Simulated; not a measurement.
# Sr2Se2O6, BLYP: a self-consistent calculation at fixed positions

Program: an electronic-structure code (development build), plane waves with its own PAW datasets. The cell is strained, with displaced atoms. It was generated, and needn't be a real material.

## Input

Lengths are in Å, energies in eV and positions fractional. Keys for the starting density, mixing and convergence are left out.

```yaml
crystal:
  lattice:
    - [6.480667, 0.04593, -0.109064]
    - [0.038273, 5.125446, -0.142605]
    - [-1.386027, -0.120041, 4.358112]
  atoms:
    - { symbol: Sr, position: [0.713746, 0.260635, 0.367558] }
    - { symbol: Sr, position: [0.296843, 0.754971, 0.666214] }
    - { symbol: Se, position: [0.145019, 0.266875, 0.056037] }
    - { symbol: Se, position: [0.81062, 0.753723, 0.916237] }
    - { symbol: O, position: [0.116638, 0.267294, 0.683758] }
    - { symbol: O, position: [0.894981, 0.770112, 0.329347] }
    - { symbol: O, position: [0.332638, 0.501825, 0.174658] }
    - { symbol: O, position: [0.665424, 0.984846, 0.79536] }
    - { symbol: O, position: [0.661532, 0.536489, 0.7964] }
    - { symbol: O, position: [0.319334, 0.033137, 0.173112] }
kpoints:
  mp_grid: { grid: [3, 4, 4], shift: [0.5, 0.0, 0.5] }
magnetization:
  spin_polarized: false
scf:
  occupations: { method: fermi_dirac }
  lower_state_search: "off"
hamiltonian:
  pseudopotentials: { kind: paw }
  xc: blyp
basis:
  ecutwfc: 420
```

## Result

- Free energy: -21489.7530 eV per cell, -2148.9753 eV per atom (its zero depends on the PAW datasets)
- Energy extrapolated to zero smearing: -21489.7530 eV per cell
- Valence electrons: 88
- k-points at the start of the run: 24
- Spin: not polarised

Electrons near each atom are the smooth valence density's integral over a sphere (radii in Å: Sr 1.40, Se 1.40, O 0.95). The spheres may overlap, only waves up to 11 Å⁻¹ are summed, and the values aren't ionic charges.

| Atom | Electrons |
|---|---|
| Sr 1 | 8.02 |
| Sr 2 | 8.05 |
| Se 3 | 17.49 |
| Se 4 | 18.72 |
| O 5 | 5.84 |
| O 6 | 5.71 |
| O 7 | 5.84 |
| O 8 | 6.07 |
| O 9 | 6.22 |
| O 10 | 5.87 |

Long-wave Fourier components of the smooth valence density, as the integral over the cell of the density times exp(-iG·r), in electrons:

| h k l | d, Å | Re | Im |
|---|---|---|---|
| 1 0 0 | 6.143 | 7.54 | 1.32 |
| 0 1 0 | 5.120 | -1.26 | 0.85 |
| 0 0 1 | 4.330 | 18.5 | 3.73 |
| 1 0 -1 | 4.231 | 16.2 | -0.39 |
| 1 -1 0 | 3.938 | 18.0 | 4.97 |
| 1 1 0 | 3.928 | -18.1 | -1.85 |
| 0 1 -1 | 3.396 | 11.0 | -0.38 |
| 1 1 -1 | 3.344 | -27.1 | 1.24 |
| 0 1 1 | 3.223 | -12.2 | -0.09 |
| 1 -1 -1 | 3.184 | 25.4 | 2.53 |
| 1 0 1 | 3.103 | -5.35 | -3.40 |
| 2 0 0 | 3.071 | -26.4 | -3.05 |
| 2 0 -1 | 2.996 | -19.6 | 0.82 |
| 1 -1 1 | 2.701 | 13.2 | 5.20 |

This state isn't known to be the ground state.
